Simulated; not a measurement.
# La6In2, PBE: a self-consistent calculation at fixed positions

Program: an electronic-structure code (development build), plane waves with its own PAW datasets. The cell is a crystal's, with a point defect. It was generated, and needn't be a real material.

## Input

Lengths are in Å, energies in eV and positions fractional. Keys for the starting density, mixing and convergence are left out.

```yaml
crystal:
  lattice:
    - [10.424017, -0.120011, -0.093965]
    - [-0.060005, 4.998718, -0.06708]
    - [-0.046983, -0.06708, 5.117611]
  atoms:
    - { symbol: La, position: [0.003897, 0.469834, 0.519731] }
    - { symbol: La, position: [0.528756, 0.387533, 0.526879] }
    - { symbol: La, position: [0.241517, 0.011384, 0.545378] }
    - { symbol: In, position: [0.779603, 0.925374, 0.512482] }
    - { symbol: La, position: [0.252205, 0.541339, 0.954139] }
    - { symbol: La, position: [0.731399, 0.498579, 0.056844] }
    - { symbol: La, position: [0.995959, 0.99432, 0.908363] }
    - { symbol: In, position: [0.502621, 0.050085, 0.915374] }
kpoints:
  mp_grid: { grid: [2, 4, 4], shift: [0.0, 0.0, 0.5] }
magnetization:
  spin_polarized: false
scf:
  occupations: { method: fermi_dirac }
  lower_state_search: "off"
hamiltonian:
  pseudopotentials: { kind: paw }
  xc: pbe
basis:
  ecutwfc: 420
```

## Result

- Free energy: -48695.8018 eV per cell, -6086.9752 eV per atom (its zero depends on the PAW datasets)
- Energy extrapolated to zero smearing: -48695.6306 eV per cell
- Valence electrons: 92
- k-points at the start of the run: 16
- Spin: not polarised

Electrons near each atom are the smooth valence density's integral over a sphere (radii in Å: La 1.40, In 1.40). The spheres may overlap, only waves up to 11 Å⁻¹ are summed, and the values aren't ionic charges.

| Atom | Electrons |
|---|---|
| La 1 | 8.38 |
| La 2 | 8.36 |
| La 3 | 8.39 |
| In 4 | 11.52 |
| La 5 | 8.31 |
| La 6 | 8.26 |
| La 7 | 8.41 |
| In 8 | 11.61 |

Long-wave Fourier components of the smooth valence density, as its integral over the cell times exp(-iG·r), in electrons:

| h k l | d, Å | Re | Im |
|---|---|---|---|
| 1 0 0 | 10.421 | -0.65 | 4.07 |
| 2 0 0 | 5.210 | 0.53 | -1.56 |
| 0 0 1 | 5.116 | -2.99 | 14.2 |
| 0 1 0 | 4.996 | 6.81 | -3.13 |
| 1 0 -1 | 4.626 | -11.4 | -3.22 |
| 1 0 1 | 4.559 | -1.03 | -5.41 |
| 1 -1 0 | 4.548 | 0.84 | -5.79 |
| 1 1 0 | 4.464 | -3.88 | 8.65 |
| 2 0 -1 | 3.685 | 5.50 | -8.76 |
| 2 -1 0 | 3.650 | 5.31 | 16.5 |
| 0 1 -1 | 3.623 | -3.41 | -8.52 |
| 2 0 1 | 3.617 | 5.11 | 5.37 |
| 2 1 0 | 3.564 | -0.53 | -6.24 |
| 0 1 1 | 3.527 | -0.47 | 7.75 |

This state isn't known to be the ground state.
